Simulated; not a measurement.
# ZrC4O4, r2SCAN: a self-consistent calculation at fixed positions

Program: an electronic-structure code (development build), plane waves with its own PAW datasets. The system is an isolated atom, molecule or cluster in a periodic box.

## Input

Lengths are in Å, energies in eV and positions fractional. Keys for the starting density, mixing and convergence are left out.

```yaml
crystal:
  lattice:
    - [12.912245, 0.0, 0.0]
    - [0.0, 12.912245, 0.0]
    - [0.0, 0.0, 12.912245]
  atoms:
    - { symbol: Zr, position: [0.5, 0.5, 0.5], spin: 0.2222 }
    - { symbol: C, position: [0.612651834, 0.612651834, 0.612651834], spin: 0.2222 }
    - { symbol: O, position: [0.664072234, 0.664072234, 0.664072234], spin: 0.2222 }
    - { symbol: C, position: [0.612651834, 0.387348166, 0.387348166], spin: 0.2222 }
    - { symbol: O, position: [0.664072234, 0.335927766, 0.335927766], spin: 0.2222 }
    - { symbol: C, position: [0.387348166, 0.612651834, 0.387348166], spin: 0.2222 }
    - { symbol: O, position: [0.335927766, 0.664072234, 0.335927766], spin: 0.2222 }
    - { symbol: C, position: [0.387348166, 0.387348166, 0.612651834], spin: 0.2222 }
    - { symbol: O, position: [0.335927766, 0.335927766, 0.664072234], spin: 0.2222 }
kpoints:
  mp_grid: { grid: [1, 1, 1], shift: [0.0, 0.0, 0.0] }
magnetization:
  spin_polarized: true
scf:
  occupations: { method: fermi_dirac }
hamiltonian:
  pseudopotentials: { kind: paw }
  xc: r2scan
basis:
  ecutwfc: 500
```

## Result

- Free energy: -7467.2528 eV per cell, -829.6948 eV per atom (its zero depends on the PAW datasets)
- Energy extrapolated to zero smearing: -7467.1570 eV per cell
- Valence electrons: 52
- k-points at the start of the run: 1
- Spin: collinear
- Total spin moment of the cell: about 4.0 μB

Electrons near each atom are the smooth valence density's integral over a sphere (radii in Å: Zr 1.40, C 1.06, O 0.95). The spheres may overlap, only waves up to 11 Å⁻¹ are summed, and the values aren't ionic charges. The spin moments are the program's own, from other spheres that don't overlap.

| Atom | Electrons | Spin moment, μB |
|---|---|---|
| Zr 1 | 9.82 | 1.07 |
| C 2 | 4.71 | 0.03 |
| O 3 | 5.98 | 0.07 |
| C 4 | 4.71 | 0.03 |
| O 5 | 5.98 | 0.07 |
| C 6 | 4.71 | 0.03 |
| O 7 | 5.98 | 0.07 |
| C 8 | 4.71 | 0.03 |
| O 9 | 5.98 | 0.07 |

Long-wave Fourier components of the smooth valence density, as its integral over the cell times exp(-iG·r), in electrons:

| h k l | d, Å | Re | Im |
|---|---|---|---|
| 0 0 1 | 12.912 | -35.2 | 0.00 |
| 0 1 0 | 12.912 | -35.2 | 0.00 |
| 1 0 0 | 12.912 | -35.2 | 0.00 |
| 0 1 1 | 9.130 | 25.5 | 0.00 |
| 0 1 -1 | 9.130 | 25.5 | 0.00 |
| 1 0 1 | 9.130 | 25.5 | 0.00 |
| 1 0 -1 | 9.130 | 25.5 | 0.00 |
| 1 1 0 | 9.130 | 25.5 | 0.00 |
| 1 -1 0 | 9.130 | 25.5 | 0.00 |
| 1 1 1 | 7.455 | -19.7 | -18.4 |
| 1 1 -1 | 7.455 | -19.7 | 18.4 |
| 1 -1 1 | 7.455 | -19.7 | 18.4 |
| 1 -1 -1 | 7.455 | -19.7 | -18.4 |
| 0 0 2 | 6.456 | 1.44 | 0.00 |

This state isn't known to be the ground state.
